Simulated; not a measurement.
# La2O2I2KF3Rh, r2SCAN: a self-consistent calculation at fixed positions

Program: an electronic-structure code (development build), plane waves with its own PAW datasets. The cell is a stack of two films. It was generated, and needn't be a real material.

## Input

Lengths are in Å, energies in eV and positions fractional. Keys for the starting density, mixing and convergence are left out.

```yaml
crystal:
  lattice:
    - [4.058004, 0.057762, 0.005771]
    - [-0.057762, -4.098322, 0.007463]
    - [0.019452, -0.025155, 13.89186]
  atoms:
    - { symbol: La, position: [0.252714, 0.073848, 0.414552] }
    - { symbol: La, position: [0.775948, 0.495997, 0.228353] }
    - { symbol: O, position: [0.750943, 0.043035, 0.326399] }
    - { symbol: O, position: [0.230232, 0.597129, 0.312163] }
    - { symbol: I, position: [0.218603, 0.103983, 0.095994] }
    - { symbol: I, position: [0.761668, 0.50026, 0.542716] }
    - { symbol: K, position: [0.277314, 0.837924, 0.750595] }
    - { symbol: F, position: [0.789283, 0.333692, 0.78118] }
    - { symbol: F, position: [0.789068, 0.690308, 0.908368] }
    - { symbol: F, position: [0.308998, 0.293117, 0.924863] }
    - { symbol: Rh, position: [0.84306, 0.327406, 0.925282], spin: -1.16 }
kpoints:
  mp_grid: { grid: [5, 5, 2], shift: [0.0, 0.5, 0.0] }
magnetization:
  spin_polarized: true
scf:
  occupations: { method: fermi_dirac }
  lower_state_search: "off"
hamiltonian:
  pseudopotentials: { kind: paw }
  xc: r2scan
basis:
  ecutwfc: 500
```

## Result

- Free energy: -39117.5316 eV per cell, -3556.1392 eV per atom (its zero depends on the PAW datasets)
- Valence electrons: 115
- Spin: collinear
- Total spin moment of the cell: about -1.0 μB

Electrons near each atom are the smooth valence density's integral over a sphere (radii in Å: La 1.40, O 0.95, I 1.40, K 1.40, F 0.96, Rh 1.40). The spheres may overlap, only waves up to 11 Å⁻¹ are summed, and the values aren't ionic charges. The spin moments are the program's own, from other spheres that don't overlap.

| Atom | Electrons | Spin moment, μB |
|---|---|---|
| La 1 | 8.22 | 0.00 |
| La 2 | 8.29 | -0.01 |
| O 3 | 5.72 | 0.00 |
| O 4 | 5.72 | 0.00 |
| I 5 | 15.22 | -0.02 |
| I 6 | 15.20 | 0.00 |
| K 7 | 7.79 | 0.00 |
| F 8 | 6.74 | -0.08 |
| F 9 | 7.21 | 0.00 |
| F 10 | 6.81 | -0.03 |
| Rh 11 | 17.90 | -0.38 |

Long-wave Fourier components of the smooth valence density, as its integral over the cell times exp(-iG·r), in electrons:

| h k l | d, Å | Re | Im |
|---|---|---|---|
| 0 0 1 | 13.892 | 13.4 | -1.47 |
| 0 0 2 | 6.946 | 8.41 | 18.9 |
| 0 0 3 | 4.631 | -5.82 | 12.8 |
| 0 1 0 | 4.097 | -12.3 | -20.7 |
| 1 0 0 | 4.057 | 11.8 | 11.1 |
| 0 1 1 | 3.934 | 5.37 | -26.7 |
| 0 1 -1 | 3.926 | 4.40 | -5.29 |
| 1 0 1 | 3.897 | -6.03 | -5.39 |
| 1 0 -1 | 3.891 | 19.6 | -6.82 |
| 0 1 2 | 3.535 | -0.23 | -17.2 |
| 0 1 -2 | 3.523 | -9.30 | -7.09 |
| 1 0 2 | 3.507 | -7.33 | 7.54 |
| 1 0 -2 | 3.499 | 13.4 | 1.56 |
| 0 0 4 | 3.473 | -2.48 | -3.53 |

This state isn't known to be the ground state.
